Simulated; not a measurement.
# O6Sr2CuTe, r2SCAN +U: a self-consistent calculation at fixed positions

Program: an electronic-structure code (development build), plane waves with its own PAW datasets. The cell is strained, with displaced atoms. It was generated, and needn't be a real material.

## Input

Lengths are in Å, energies in eV and positions fractional. Keys for the starting density, mixing and convergence are left out.

```yaml
crystal:
  lattice:
    - [-0.035213, 5.417466, 0.024179]
    - [5.324394, -0.035213, -0.123271]
    - [2.740678, 2.67228, -4.237029]
  atoms:
    - { symbol: O, position: [0.180856, 0.270586, 0.998956] }
    - { symbol: O, position: [0.308319, 0.836081, 0.95958] }
    - { symbol: O, position: [0.835789, 0.730366, 0.975841] }
    - { symbol: O, position: [0.656745, 0.181682, 0.039226] }
    - { symbol: O, position: [0.290347, 0.293625, 0.403662] }
    - { symbol: O, position: [0.756215, 0.724311, 0.524691] }
    - { symbol: Sr, position: [0.833947, 0.258123, 0.450323] }
    - { symbol: Sr, position: [0.23171, 0.80193, 0.470561] }
    - { symbol: Cu, position: [0.998508, 0.990972, 0.009397] }
    - { symbol: Te, position: [0.487407, 0.52554, 0.002627] }
  symmetry: { detect: false, time_reversal: true }
kpoints:
  mp_grid: { grid: [4, 4, 4], shift: [0.0, 0.5, 0.5] }
magnetization:
  spin_polarized: true
scf:
  occupations: { method: methfessel_paxton, width: 0.1992 }
  lower_state_search: "off"
hamiltonian:
  pseudopotentials: { kind: paw }
  xc: r2scan
  hubbard:
    projectors: all-electron-ortho-atomic
    sites: [{ species: Cu, l: d, u_eff: 1.51 }]
basis:
  ecutwfc: 500
```

## Result

- Free energy: -24148.6141 eV per cell, -2414.8614 eV per atom (its zero depends on the PAW datasets)
- Energy extrapolated to zero smearing: -24148.6142 eV per cell
- Valence electrons: 91
- k-points at the start of the run: 32
- Spin: collinear
- Total spin moment of the cell: about -1.0 μB

Electrons near each atom are the smooth valence density's integral over a sphere (radii in Å: O 0.95, Sr 1.40, Cu 1.40, Te 1.40). The spheres may overlap, only waves up to 11 Å⁻¹ are summed, and the values aren't ionic charges. The spin moments are the program's own, from other spheres that don't overlap.

| Atom | Electrons | Spin moment, μB |
|---|---|---|
| O 1 | 5.82 | -0.04 |
| O 2 | 5.82 | -0.04 |
| O 3 | 5.80 | -0.05 |
| O 4 | 5.76 | -0.07 |
| O 5 | 6.01 | -0.02 |
| O 6 | 5.72 | -0.05 |
| Sr 7 | 8.18 | 0.00 |
| Sr 8 | 8.21 | 0.00 |
| Cu 9 | 19.93 | -0.65 |
| Te 10 | 15.45 | -0.01 |

Eigenvalues of the Hubbard occupation matrices (spin up; spin down):

- Cu 9 3d: 0.37 0.96 0.99 0.99 1.00; 0.96 0.98 0.99 0.99 1.00

Long-wave Fourier components of the smooth valence density, as the integral over the cell of the density times exp(-iG·r), in electrons:

| h k l | d, Å | Re | Im |
|---|---|---|---|
| 0 1 1 | 4.586 | 0.68 | 1.13 |
| 1 0 0 | 4.565 | 7.82 | -2.24 |
| 1 0 1 | 4.530 | 0.20 | -2.07 |
| 0 1 0 | 4.399 | 7.91 | 2.23 |
| 0 0 1 | 4.184 | 26.4 | -5.58 |
| 1 -1 0 | 3.820 | 24.0 | -1.01 |
| 1 1 1 | 3.772 | 22.9 | 1.25 |
| 1 -1 -1 | 2.878 | 20.2 | 0.78 |
| 1 1 2 | 2.839 | 22.9 | -3.21 |
| 1 -1 1 | 2.768 | 21.3 | 0.00 |
| 1 1 0 | 2.765 | 18.8 | -0.55 |
| 2 0 1 | 2.708 | 25.6 | -2.31 |
| 0 2 1 | 2.660 | 23.0 | -1.96 |
| 0 1 2 | 2.518 | 8.93 | 2.57 |

This state isn't known to be the ground state.
